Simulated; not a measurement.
# RuNaO2, PBE with spin-orbit coupling: a self-consistent calculation at fixed positions

Program: an electronic-structure code (development build), plane waves with its own PAW datasets. The cell is strained, with displaced atoms. It was generated, and needn't be a real material.

## Input

Lengths are in Å, energies in eV and positions fractional. Keys for the starting density, mixing and convergence are left out.

```yaml
crystal:
  lattice:
    - [1.564321, 2.636419, -0.013874]
    - [-1.426106, 2.556621, -0.023775]
    - [-0.028037, -1.7706, 5.511904]
  atoms:
    - { symbol: Ru, position: [0.498446, 0.495598, 0.490533], spin: 2, spin_axis: [-0.00484, -0.30584, 0.95207] }
    - { symbol: Na, position: [0.995612, 0.997686, 0.991038] }
    - { symbol: O, position: [0.242162, 0.221456, 0.702182] }
    - { symbol: O, position: [0.770507, 0.740579, 0.293655] }
kpoints:
  mp_grid: { grid: [7, 7, 4], shift: [0.0, 0.5, 0.5] }
magnetization:
  noncollinear: true
  spin_orbit: true
scf:
  occupations: { method: fermi_dirac }
hamiltonian:
  pseudopotentials: { kind: paw_fr }
  xc: pbe
basis:
  ecutwfc: 420
```

## Result

- Free energy: -8500.8281 eV per cell, -2125.2070 eV per atom (its zero depends on the PAW datasets)
- Energy extrapolated to zero smearing: -8500.7937 eV per cell
- Valence electrons: 37
- k-points at the start of the run: 196
- Spin: spinor wavefunctions
- Total spin moment of the cell: about (0.8, -0.3, 0.4) μB

Electrons near each atom are the smooth valence density's integral over a sphere (radii in Å: Ru 1.40, Na 1.40, O 0.95). The spheres may overlap, only waves up to 11 Å⁻¹ are summed, and the values aren't ionic charges. The spin moments are the program's own, under a smooth weight round each atom that overlaps its neighbours', so an atom can show some of a neighbour's spin and they needn't add up to the total.

| Atom | Electrons | Spin moment (x, y, z), μB |
|---|---|---|
| Ru 1 | 15.58 | 0.60, -0.19, 0.30 |
| Na 2 | 8.50 | 0.00, 0.00, 0.00 |
| O 3 | 5.71 | 0.12, -0.04, 0.06 |
| O 4 | 5.74 | 0.13, -0.04, 0.06 |

Long-wave Fourier components of the smooth valence density, as the integral over the cell of the density times exp(-iG·r), in electrons:

| h k l | d, Å | Re | Im |
|---|---|---|---|
| 0 0 1 | 5.499 | -8.62 | -0.38 |
| 0 0 2 | 2.749 | 7.98 | 1.59 |
| 1 0 0 | 2.616 | -1.42 | 0.06 |
| 1 1 -1 | 2.568 | -0.92 | 0.17 |
| 1 0 -1 | 2.524 | 6.55 | -0.17 |
| 0 1 0 | 2.497 | -1.40 | -0.09 |
| 1 1 0 | 2.464 | 6.36 | -0.05 |
| 0 1 -1 | 2.429 | 6.40 | -1.29 |
| 1 0 1 | 2.228 | 19.0 | 0.79 |
| 1 1 -2 | 2.210 | 18.7 | -0.63 |
| 0 1 1 | 2.144 | 18.2 | 1.78 |
| 1 0 -2 | 2.067 | 2.14 | 0.02 |
| 1 1 1 | 2.025 | 1.91 | 0.18 |
| 0 1 -2 | 2.021 | 2.37 | 0.29 |

This state isn't known to be the ground state.
